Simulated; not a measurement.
# Fe2Ni2VF3K, r2SCAN: a self-consistent calculation at fixed positions

Program: an electronic-structure code (development build), plane waves with its own PAW datasets. The cell is a stack of two films. It was generated, and needn't be a real material.

## Input

Lengths are in Å, energies in eV and positions fractional. Keys for the starting density, mixing and convergence are left out.

```yaml
crystal:
  lattice:
    - [3.485066, -0.011151, 0.118524]
    - [-0.011151, 3.448571, -0.014038]
    - [0.408559, -0.048389, 11.314029]
  atoms:
    - { symbol: Fe, position: [0.263217, 0.112762, 0.132784], spin: 4.0 }
    - { symbol: Fe, position: [0.288787, 0.10309, 0.321365], spin: 4.0 }
    - { symbol: Ni, position: [0.763338, 0.603484, 0.040971], spin: 2.0 }
    - { symbol: Ni, position: [0.771037, 0.605438, 0.23614], spin: 2.0 }
    - { symbol: V, position: [0.366414, 0.260207, 0.549686], spin: 2.0 }
    - { symbol: F, position: [0.373294, 0.26701, 0.825816] }
    - { symbol: F, position: [0.847116, 0.307783, 0.554447] }
    - { symbol: F, position: [0.363701, 0.756818, 0.551266] }
    - { symbol: K, position: [0.860968, 0.773922, 0.825026] }
kpoints:
  mp_grid: { grid: [5, 5, 2], shift: [0.5, 0.0, 0.5] }
magnetization:
  spin_polarized: true
scf:
  occupations: { method: fermi_dirac }
hamiltonian:
  pseudopotentials: { kind: paw }
  xc: r2scan
basis:
  ecutwfc: 500
```

## Result

- Free energy: -27549.3052 eV per cell, -3061.0339 eV per atom (its zero depends on the PAW datasets)
- Energy extrapolated to zero smearing: -27549.2155 eV per cell
- Valence electrons: 111
- k-points at the start of the run: 25
- Spin: collinear
- Total spin moment of the cell: about 5.1 μB

Electrons near each atom are the smooth valence density's integral over a sphere (radii in Å: Fe 1.40, Ni 1.38, V 1.40, F 0.96, K 1.40). The spheres may overlap, only waves up to 11 Å⁻¹ are summed, and the values aren't ionic charges. The spin moments are the program's own, from other spheres that don't overlap.

| Atom | Electrons | Spin moment, μB |
|---|---|---|
| Fe 1 | 15.47 | 3.02 |
| Fe 2 | 15.45 | 2.96 |
| Ni 3 | 17.44 | 0.78 |
| Ni 4 | 17.59 | 0.85 |
| V 5 | 14.63 | -1.52 |
| F 6 | 6.73 | -0.01 |
| F 7 | 6.95 | -0.03 |
| F 8 | 6.96 | 0.01 |
| K 9 | 8.00 | 0.00 |

Long-wave Fourier components of the smooth valence density, as its integral over the cell times exp(-iG·r), in electrons:

| h k l | d, Å | Re | Im |
|---|---|---|---|
| 0 0 1 | 11.293 | 4.47 | -25.5 |
| 0 0 2 | 5.647 | -1.18 | -17.1 |
| 0 0 3 | 3.764 | -15.3 | 15.1 |
| 1 0 0 | 3.478 | -8.02 | -1.65 |
| 0 1 0 | 3.448 | -6.07 | -6.80 |
| 1 0 1 | 3.392 | 7.96 | 16.9 |
| 0 1 -1 | 3.305 | -9.24 | 16.8 |
| 0 1 1 | 3.291 | -5.89 | 13.0 |
| 1 0 -1 | 3.261 | 7.52 | 19.0 |
| 1 0 2 | 3.059 | -0.35 | 2.52 |
| 0 1 -2 | 2.954 | -6.47 | -9.26 |
| 0 1 2 | 2.933 | -7.85 | 5.11 |
| 1 0 -2 | 2.873 | -6.74 | 1.10 |
| 0 0 4 | 2.823 | 7.95 | -42.9 |

This state isn't known to be the ground state.
